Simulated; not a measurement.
# Rh2Te2, a composed functional: a self-consistent calculation at fixed positions

Program: an electronic-structure code (development build), plane waves with its own PAW datasets. The cell matches entry 9008916 of the Crystallography Open Database, at 0.962 times its volume per atom.

## Input

Lengths are in Å, energies in eV and positions fractional. Keys for the starting density, mixing and convergence are left out.

```yaml
crystal:
  lattice:
    - [3.93842023, 0.0, 0.0]
    - [-1.96921012, 3.41077063, 0.0]
    - [0.0, 0.0, 5.58683171]
  atoms:
    - { symbol: Rh, position: [0.0, 0.0, 0.0] }
    - { symbol: Rh, position: [0.0, 0.0, 0.5] }
    - { symbol: Te, position: [0.33333, 0.66667, 0.25] }
    - { symbol: Te, position: [0.66666, 0.33333, 0.75] }
kpoints:
  mp_grid: { grid: [5, 5, 3], shift: [0.0, 0.0, 0.0] }
magnetization:
  spin_polarized: false
scf:
  occupations: { method: fermi_dirac, width: 0.0921 }
  lower_state_search: "off"
hamiltonian:
  pseudopotentials: { kind: paw }
  xc:
    exchange: { pbe: { weight: 1.0, kappa: 0.717, mu: 0.1801 } }
    correlation: pbesol
basis:
  ecutwfc: 420
```

## Result

- Free energy: -26668.8978 eV per cell, -6667.2245 eV per atom (its zero depends on the PAW datasets)
- Energy extrapolated to zero smearing: -26668.8549 eV per cell
- Valence electrons: 66
- k-points at the start of the run: 10
- Spin: not polarised

Electrons near each atom are the smooth valence density's integral over a sphere (radii in Å: Rh 1.40, Te 1.40). The spheres may overlap, only waves up to 11 Å⁻¹ are summed, and the values aren't ionic charges.

| Atom | Electrons |
|---|---|
| Rh 1 | 16.53 |
| Rh 2 | 16.53 |
| Te 3 | 14.29 |
| Te 4 | 14.29 |

Long-wave Fourier components of the smooth valence density, as its integral over the cell times exp(-iG·r), in electrons:

| h k l | d, Å | Re | Im |
|---|---|---|---|
| 1 0 0 | 3.411 | 13.3 | 0.00 |
| 1 -1 0 | 3.411 | 13.3 | 0.00 |
| 0 1 0 | 3.411 | 13.3 | 0.00 |
| 1 -1 1 | 2.911 | 15.8 | 0.00 |
| 1 -1 -1 | 2.911 | -15.8 | 0.00 |
| 0 1 1 | 2.911 | 15.8 | 0.00 |
| 0 1 -1 | 2.911 | -15.8 | 0.00 |
| 1 0 1 | 2.911 | -15.8 | 0.00 |
| 1 0 -1 | 2.911 | 15.8 | 0.00 |
| 0 0 2 | 2.793 | 2.75 | 0.00 |
| 1 0 2 | 2.161 | 21.6 | 0.00 |
| 1 0 -2 | 2.161 | 21.6 | 0.00 |
| 1 -1 2 | 2.161 | 21.6 | 0.00 |
| 1 -1 -2 | 2.161 | 21.6 | 0.00 |

This state isn't known to be the ground state.
